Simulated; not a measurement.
# H2Si2Sm, PBE with spin-orbit coupling: a self-consistent calculation at fixed positions

Program: an electronic-structure code (development build), plane waves with its own PAW datasets. The cell is a known structure type with other elements put in, then strained and with its atoms displaced. It was generated, and needn't be a real material.

## Input

Lengths are in Å, energies in eV and positions fractional. Keys for the starting density, mixing and convergence are left out.

```yaml
crystal:
  lattice:
    - [0.048366, 4.016814, -0.01132]
    - [4.007885, 0.048366, -0.129177]
    - [2.180875, 2.045977, -4.734228]
  atoms:
    - { symbol: H, position: [0.696241, 0.150904, 0.521319] }
    - { symbol: H, position: [0.255415, 0.663341, 0.50167] }
    - { symbol: Si, position: [0.368342, 0.37303, 0.19121] }
    - { symbol: Si, position: [0.604259, 0.642443, 0.750976] }
    - { symbol: Sm, position: [0.943909, 0.011629, 0.998882], spin: 5, spin_axis: [0.38947, 0.36538, -0.84546] }
kpoints:
  mp_grid: { grid: [5, 5, 4], shift: [0.0, 0.0, 0.0] }
magnetization:
  noncollinear: true
  spin_orbit: true
scf:
  occupations: { method: fermi_dirac }
hamiltonian:
  pseudopotentials: { kind: paw_fr }
  xc: pbe
basis:
  ecutwfc: 420
```

## Result

- Free energy: -9554.7719 eV per cell, -1910.9544 eV per atom (its zero depends on the PAW datasets)
- Energy extrapolated to zero smearing: -9554.6468 eV per cell
- Valence electrons: 26
- k-points at the start of the run: 100
- Spin: spinor wavefunctions
- Total spin moment of the cell: about (4.0, -3.9, -0.1) μB

Electrons near each atom are the smooth valence density's integral over a sphere (radii in Å: H 0.66, Si 1.40, Sm 1.40). The spheres may overlap, only waves up to 11 Å⁻¹ are summed, and the values aren't ionic charges. The spin moments are the program's own, under a smooth weight round each atom that overlaps its neighbours', so an atom can show some of a neighbour's spin and they needn't add up to the total.

| Atom | Electrons | Spin moment (x, y, z), μB |
|---|---|---|
| H 1 | 0.56 | 0.00, 0.00, 0.00 |
| H 2 | 0.52 | 0.00, 0.00, 0.00 |
| Si 3 | 3.51 | -0.01, 0.01, 0.00 |
| Si 4 | 3.52 | 0.00, 0.00, 0.00 |
| Sm 5 | 13.79 | 3.66, -3.63, -0.11 |

Long-wave Fourier components of the smooth valence density, as its integral over the cell times exp(-iG·r), in electrons:

| h k l | d, Å | Re | Im |
|---|---|---|---|
| 0 0 1 | 4.657 | 11.3 | 0.34 |
| 0 1 1 | 3.765 | 7.39 | -1.13 |
| 1 0 1 | 3.694 | 7.12 | 2.95 |
| 1 0 0 | 3.682 | 6.81 | 3.30 |
| 0 1 0 | 3.592 | 7.89 | -0.65 |
| 1 1 1 | 2.869 | 8.75 | 1.95 |
| 1 -1 0 | 2.801 | 7.89 | 4.06 |
| 0 1 2 | 2.533 | 7.42 | -0.34 |
| 1 1 2 | 2.498 | 8.23 | 2.88 |
| 1 0 2 | 2.462 | 6.79 | 2.66 |
| 1 0 -1 | 2.451 | 7.24 | 2.38 |
| 1 -1 -1 | 2.446 | 7.72 | 2.42 |
| 1 1 0 | 2.390 | 7.32 | 2.55 |
| 0 1 -1 | 2.379 | 6.97 | -0.62 |

This state isn't known to be the ground state. An open f shell has many self-consistent states, and a run often ends in a higher one.
